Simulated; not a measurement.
# LiAlO2, PBE: a self-consistent calculation at fixed positions

Program: an electronic-structure code (development build), plane waves with its own PAW datasets. The cell matches entry 9009880 of the Crystallography Open Database, at 1.025 times its volume per atom.

## Input

Lengths are in Å, energies in eV and positions fractional. Keys for the starting density, mixing and convergence are left out.

```yaml
crystal:
  lattice:
    - [1.411625, 2.445005, 0.0]
    - [-1.411625, 2.445005, 0.0]
    - [0.0, -1.63, 4.777505]
  atoms:
    - { symbol: Li, position: [0.0, 0.0, 0.0] }
    - { symbol: Al, position: [0.5, 0.5, 0.5] }
    - { symbol: O, position: [0.2375, 0.2375, 0.7125] }
    - { symbol: O, position: [0.7625, 0.7625, 0.2875] }
kpoints:
  mp_grid: { grid: [7, 7, 4], shift: [0.0, 0.0, 0.5] }
magnetization:
  spin_polarized: false
scf:
  occupations: { method: gaussian, width: 0.1319 }
  lower_state_search: "off"
hamiltonian:
  pseudopotentials: { kind: paw }
  xc: pbe
basis:
  ecutwfc: 420
```

## Result

- Free energy: -1882.9290 eV per cell, -470.7323 eV per atom (its zero depends on the PAW datasets)
- Energy extrapolated to zero smearing: -1882.9290 eV per cell
- Valence electrons: 18
- k-points at the start of the run: 56
- Spin: not polarised

Electrons near each atom are the smooth valence density's integral over a sphere (radii in Å: Li 1.40, Al 1.40, O 0.95). The spheres may overlap, only waves up to 11 Å⁻¹ are summed, and the values aren't ionic charges.

| Atom | Electrons |
|---|---|
| Li 1 | 3.34 |
| Al 2 | 3.87 |
| O 3 | 5.86 |
| O 4 | 5.86 |

Long-wave Fourier components of the smooth valence density, as its integral over the cell times exp(-iG·r), in electrons:

| h k l | d, Å | Re | Im |
|---|---|---|---|
| 0 0 1 | 4.777 | -1.67 | 0.00 |
| 1 0 0 | 2.410 | 2.17 | 0.00 |
| 1 1 -1 | 2.410 | 2.17 | 0.00 |
| 0 1 0 | 2.410 | 2.17 | 0.00 |
| 0 0 2 | 2.389 | -4.97 | 0.00 |
| 1 0 -1 | 2.314 | -5.59 | 0.00 |
| 1 1 0 | 2.314 | -5.59 | 0.00 |
| 0 1 -1 | 2.314 | -5.59 | 0.00 |
| 1 1 -2 | 2.020 | 7.36 | 0.00 |
| 0 1 1 | 2.020 | 7.36 | 0.00 |
| 1 0 1 | 2.020 | 7.36 | 0.00 |
| 1 0 -2 | 1.860 | 3.68 | 0.00 |
| 0 1 -2 | 1.860 | 3.68 | 0.00 |
| 1 1 1 | 1.860 | 3.68 | 0.00 |

This state isn't known to be the ground state.
